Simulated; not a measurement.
# K2CuIO2, BLYP +U with spin-orbit coupling: a self-consistent calculation at fixed positions

Program: an electronic-structure code (development build), plane waves with its own PAW datasets. The cell is a known structure type with other elements put in, then strained and with its atoms displaced. It was generated, and needn't be a real material.

## Input

Lengths are in Å, energies in eV and positions fractional. Keys for the starting density, mixing and convergence are left out.

```yaml
crystal:
  lattice:
    - [2.143276, 3.729022, -0.058215]
    - [-2.137802, 3.725862, -0.006805]
    - [-0.116646, -2.568804, 9.57915]
  atoms:
    - { symbol: K, position: [0.248969, 0.26629, 0.775492] }
    - { symbol: K, position: [0.722304, 0.741796, 0.222897] }
    - { symbol: Cu, position: [0.466396, 0.525189, 0.494406], spin: 1, spin_axis: [-0.01176, -0.259, 0.96581] }
    - { symbol: I, position: [0.994519, 0.996155, 0.996907] }
    - { symbol: O, position: [0.446054, 0.437982, 0.296994] }
    - { symbol: O, position: [0.592435, 0.566335, 0.693738] }
kpoints:
  mp_grid: { grid: [5, 5, 2], shift: [0.5, 0.0, 0.0] }
magnetization:
  noncollinear: true
  spin_orbit: true
scf:
  occupations: { method: fermi_dirac, width: 0.1049 }
hamiltonian:
  pseudopotentials: { kind: paw_fr }
  xc: blyp
  hubbard:
    sites: [{ species: Cu, l: d, u_eff: 3.65 }]
    projectors: all-electron-ortho-atomic
basis:
  ecutwfc: 420
```

## Result

- Free energy: -18393.2488 eV per cell, -3065.5415 eV per atom (its zero depends on the PAW datasets)
- Energy extrapolated to zero smearing: -18393.1789 eV per cell
- Valence electrons: 66
- k-points at the start of the run: 50
- Spin: spinor wavefunctions
- Total spin moment of the cell: about (0.4, 1.4, 0.9) μB

Electrons near each atom are the smooth valence density's integral over a sphere (radii in Å: K 1.40, Cu 1.40, I 1.40, O 0.95). The spheres may overlap, only waves up to 11 Å⁻¹ are summed, and the values aren't ionic charges. The spin moments are the program's own, under a smooth weight round each atom that overlaps its neighbours', so an atom can show some of a neighbour's spin and they needn't add up to the total.

| Atom | Electrons | Spin moment (x, y, z), μB |
|---|---|---|
| K 1 | 7.93 | 0.00, 0.01, 0.01 |
| K 2 | 7.92 | 0.00, 0.01, 0.01 |
| Cu 3 | 18.62 | 0.08, 0.29, 0.19 |
| I 4 | 15.15 | 0.01, 0.05, 0.02 |
| O 5 | 5.45 | 0.14, 0.50, 0.32 |
| O 6 | 5.44 | 0.14, 0.50, 0.33 |

Eigenvalues of the Hubbard occupation matrices (spin and orbital together):

- Cu 3 3d: 0.85 0.87 0.92 0.93 1.00 1.00 1.00 1.00 1.00 1.00

Long-wave Fourier components of the smooth valence density, as its integral over the cell times exp(-iG·r), in electrons:

| h k l | d, Å | Re | Im |
|---|---|---|---|
| 0 0 1 | 9.554 | -3.29 | -0.43 |
| 0 0 2 | 4.777 | 8.61 | 1.07 |
| 1 1 -1 | 3.704 | -13.1 | 1.71 |
| 0 1 0 | 3.685 | -13.8 | 2.90 |
| 1 0 0 | 3.669 | -13.4 | -1.87 |
| 1 0 -1 | 3.621 | 22.3 | 0.86 |
| 1 1 0 | 3.592 | 22.0 | -0.10 |
| 0 1 -1 | 3.581 | 21.8 | -2.86 |
| 1 1 -2 | 3.330 | 36.5 | 0.64 |
| 0 1 1 | 3.311 | 35.9 | -1.60 |
| 1 0 1 | 3.258 | 34.6 | 5.35 |
| 0 0 3 | 3.185 | -1.62 | -0.35 |
| 1 0 -2 | 3.160 | -2.61 | -3.08 |
| 1 1 1 | 3.100 | -2.93 | -1.22 |

This state isn't known to be the ground state.
